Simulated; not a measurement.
# Sb2Pt2F4O4, r2SCAN: a self-consistent calculation at fixed positions

Program: an electronic-structure code (development build), plane waves with its own PAW datasets. The cell is a known structure type with other elements put in, then strained and with its atoms displaced. It was generated, and needn't be a real material.

## Input

Lengths are in Å, energies in eV and positions fractional. Keys for the starting density, mixing and convergence are left out.

```yaml
crystal:
  lattice:
    - [0.062843, 5.099439, -0.002128]
    - [6.083493, -2.474259, -0.014251]
    - [1.36984, 0.019025, -5.467354]
  atoms:
    - { symbol: Sb, position: [0.206124, 0.992502, 0.787206] }
    - { symbol: Sb, position: [0.884453, 0.059948, 0.203332] }
    - { symbol: Pt, position: [0.51255, 0.486886, 0.036343] }
    - { symbol: Pt, position: [0.959321, 0.489751, 0.509838] }
    - { symbol: F, position: [0.733036, 0.407974, 0.830574] }
    - { symbol: F, position: [0.357807, 0.612636, 0.694581] }
    - { symbol: F, position: [0.248414, 0.625371, 0.169143] }
    - { symbol: F, position: [0.639006, 0.391175, 0.35005] }
    - { symbol: O, position: [0.196738, 0.164657, 0.062268] }
    - { symbol: O, position: [0.988171, 0.779606, 0.465503] }
    - { symbol: O, position: [0.855371, 0.835631, 0.937539] }
    - { symbol: O, position: [0.971258, 0.159958, 0.527214] }
kpoints:
  mp_grid: { grid: [4, 3, 4], shift: [0.0, 0.5, 0.5] }
magnetization:
  spin_polarized: false
scf:
  occupations: { method: fermi_dirac, width: 0.1369 }
  lower_state_search: "off"
hamiltonian:
  pseudopotentials: { kind: paw }
  xc: r2scan
basis:
  ecutwfc: 500
```

## Result

- Free energy: -43571.7633 eV per cell, -3630.9803 eV per atom (its zero depends on the PAW datasets)
- Energy extrapolated to zero smearing: -43571.6346 eV per cell
- Valence electrons: 118
- k-points at the start of the run: 24
- Spin: not polarised

Electrons near each atom are the smooth valence density's integral over a sphere (radii in Å: Sb 1.40, Pt 1.40, F 0.96, O 0.95). The spheres may overlap, only waves up to 11 Å⁻¹ are summed, and the values aren't ionic charges.

| Atom | Electrons |
|---|---|
| Sb 1 | 13.36 |
| Sb 2 | 14.16 |
| Pt 3 | 17.14 |
| Pt 4 | 17.48 |
| F 5 | 6.83 |
| F 6 | 6.66 |
| F 7 | 6.69 |
| F 8 | 6.87 |
| O 9 | 6.11 |
| O 10 | 5.75 |
| O 11 | 5.82 |
| O 12 | 5.68 |

Long-wave Fourier components of the smooth valence density, as its integral over the cell times exp(-iG·r), in electrons:

| h k l | d, Å | Re | Im |
|---|---|---|---|
| 0 1 0 | 5.927 | -16.9 | -4.15 |
| 0 0 1 | 5.464 | 5.51 | -1.64 |
| 1 0 0 | 4.724 | 18.2 | 1.77 |
| 1 -1 0 | 4.644 | 14.2 | -8.82 |
| 0 1 1 | 4.622 | 0.55 | 1.66 |
| 1 0 1 | 3.762 | -13.4 | -7.33 |
| 1 -1 -1 | 3.718 | 14.9 | 4.74 |
| 0 1 -1 | 3.601 | 12.0 | -2.31 |
| 1 0 -1 | 3.411 | -31.9 | -3.61 |
| 1 -1 1 | 3.383 | 40.0 | -3.90 |
| 1 1 0 | 3.159 | 29.2 | -7.14 |
| 1 -2 0 | 3.088 | 18.0 | 8.08 |
| 1 1 1 | 3.003 | 29.7 | -4.88 |
| 0 2 0 | 2.963 | 29.8 | -5.01 |

This state isn't known to be the ground state.
